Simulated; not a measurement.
# Cu2Er2Ge2, PBEsol: a self-consistent calculation at fixed positions

Program: an electronic-structure code (development build), plane waves with its own PAW datasets. The cell is a known structure type with other elements put in, at an estimated volume. It was generated, and needn't be a real material.

## Input

Lengths are in Å, energies in eV and positions fractional. Keys for the starting density, mixing and convergence are left out.

```yaml
crystal:
  lattice:
    - [2.154439, 3.731593, 0.0]
    - [-2.154439, 3.731593, 0.0]
    - [0.0, 0.0, 7.198165]
  atoms:
    - { symbol: Cu, position: [0.3333, 0.3334, 0.7119] }
    - { symbol: Cu, position: [0.6666, 0.6667, 0.2119] }
    - { symbol: Er, position: [0.0, 0.0, 0.0] }
    - { symbol: Er, position: [0.0, 0.0, 0.5] }
    - { symbol: Ge, position: [0.3333, 0.3334, 0.2752] }
    - { symbol: Ge, position: [0.6666, 0.6667, 0.7752] }
kpoints:
  mp_grid: { grid: [5, 5, 3], shift: [0.0, 0.0, 0.0] }
magnetization:
  spin_polarized: false
scf:
  occupations: { method: fermi_dirac }
  lower_state_search: "off"
hamiltonian:
  pseudopotentials: { kind: paw }
  xc: pbesol
basis:
  ecutwfc: 420
```

## Result

- Free energy: -45633.0897 eV per cell, -7605.5150 eV per atom (its zero depends on the PAW datasets)
- Energy extrapolated to zero smearing: -45632.5201 eV per cell
- Valence electrons: 110
- k-points at the start of the run: 24
- Spin: not polarised

Electrons near each atom are the smooth valence density's integral over a sphere (radii in Å: Cu 1.40, Er 1.40, Ge 1.40). The spheres may overlap, only waves up to 11 Å⁻¹ are summed, and the values aren't ionic charges.

| Atom | Electrons |
|---|---|
| Cu 1 | 18.63 |
| Cu 2 | 18.63 |
| Er 3 | 19.98 |
| Er 4 | 19.98 |
| Ge 5 | 13.08 |
| Ge 6 | 13.08 |

Long-wave Fourier components of the smooth valence density, as its integral over the cell times exp(-iG·r), in electrons:

| h k l | d, Å | Re | Im |
|---|---|---|---|
| 0 1 0 | 3.732 | 6.13 | 0.01 |
| 1 0 0 | 3.732 | 6.13 | -0.01 |
| 1 1 0 | 3.732 | 6.14 | 0.00 |
| 0 0 2 | 3.599 | -15.8 | -7.78 |
| 0 1 1 | 3.313 | 8.05 | 9.06 |
| 0 1 -1 | 3.313 | -8.04 | 9.07 |
| 1 0 1 | 3.313 | 8.04 | 9.07 |
| 1 0 -1 | 3.313 | -8.05 | 9.06 |
| 1 1 1 | 3.313 | -8.05 | -9.07 |
| 1 1 -1 | 3.313 | 8.05 | -9.07 |
| 0 1 2 | 2.591 | 46.5 | 3.45 |
| 0 1 -2 | 2.591 | 46.5 | -3.46 |
| 1 0 2 | 2.591 | 46.5 | 3.46 |
| 1 0 -2 | 2.591 | 46.5 | -3.45 |

This state isn't known to be the ground state.
